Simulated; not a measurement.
# Pb2RhTeO6, PBE: a self-consistent calculation at fixed positions

Program: an electronic-structure code (development build), plane waves with its own PAW datasets. The cell is a known structure type with other elements put in, then strained and with its atoms displaced. It was generated, and needn't be a real material.

## Input

Lengths are in Å, energies in eV and positions fractional. Keys for the starting density, mixing and convergence are left out.

```yaml
crystal:
  lattice:
    - [-2.792352, 2.695967, 4.013964]
    - [3.039989, -2.879653, 4.319047]
    - [2.80379, 2.89109, -4.143889]
  atoms:
    - { symbol: Pb, position: [0.251478, 0.70753, 0.473713] }
    - { symbol: Pb, position: [0.753567, 0.268285, 0.54788] }
    - { symbol: Rh, position: [0.011401, 0.004402, 0.011431] }
    - { symbol: Te, position: [0.534629, 0.480614, 0.013192] }
    - { symbol: O, position: [0.26577, 0.291447, 0.538023] }
    - { symbol: O, position: [0.213513, 0.7232, 0.000285] }
    - { symbol: O, position: [0.7406, 0.766334, 0.483053] }
    - { symbol: O, position: [0.713413, 0.233406, 0.972472] }
    - { symbol: O, position: [0.248508, 0.256836, 0.993801] }
    - { symbol: O, position: [0.757232, 0.731617, 0.013975] }
kpoints:
  mp_grid: { grid: [4, 4, 5], shift: [0.5, 0.5, 0.0] }
magnetization:
  spin_polarized: false
scf:
  occupations: { method: cold, width: 0.0216 }
  lower_state_search: "off"
hamiltonian:
  pseudopotentials: { kind: paw }
  xc: pbe
basis:
  ecutwfc: 420
```

## Result

- Free energy: -40592.3368 eV per cell, -4059.2337 eV per atom (its zero depends on the PAW datasets)
- Energy extrapolated to zero smearing: -40592.3369 eV per cell
- Valence electrons: 97
- k-points at the start of the run: 40
- Spin: not polarised

Electrons near each atom are the smooth valence density's integral over a sphere (radii in Å: Pb 1.40, Rh 1.40, Te 1.40, O 0.95). The spheres may overlap, only waves up to 11 Å⁻¹ are summed, and the values aren't ionic charges.

| Atom | Electrons |
|---|---|
| Pb 1 | 11.75 |
| Pb 2 | 11.76 |
| Rh 3 | 16.27 |
| Te 4 | 15.25 |
| O 5 | 5.70 |
| O 6 | 5.60 |
| O 7 | 5.67 |
| O 8 | 5.86 |
| O 9 | 5.64 |
| O 10 | 5.66 |

Long-wave Fourier components of the smooth valence density, as its integral over the cell times exp(-iG·r), in electrons:

| h k l | d, Å | Re | Im |
|---|---|---|---|
| 0 1 0 | 4.917 | -4.42 | -2.05 |
| 0 1 -1 | 4.736 | -2.90 | -1.94 |
| 1 0 -1 | 4.648 | 5.78 | 1.89 |
| 1 0 0 | 4.540 | 1.38 | 1.54 |
| 1 1 -1 | 4.158 | 15.2 | -1.97 |
| 0 0 1 | 4.046 | 16.0 | 0.69 |
| 1 -1 0 | 4.022 | 15.0 | -2.44 |
| 0 2 -1 | 3.004 | 24.8 | 1.15 |
| 1 -1 -1 | 2.918 | 23.7 | -4.59 |
| 1 1 0 | 2.912 | 24.2 | 3.72 |
| 1 1 -2 | 2.888 | 23.8 | 5.43 |
| 1 -1 1 | 2.791 | 23.0 | -9.85 |
| 2 0 -1 | 2.789 | 23.5 | -5.99 |
| 1 2 -1 | 2.564 | 3.14 | -1.25 |

This state isn't known to be the ground state.
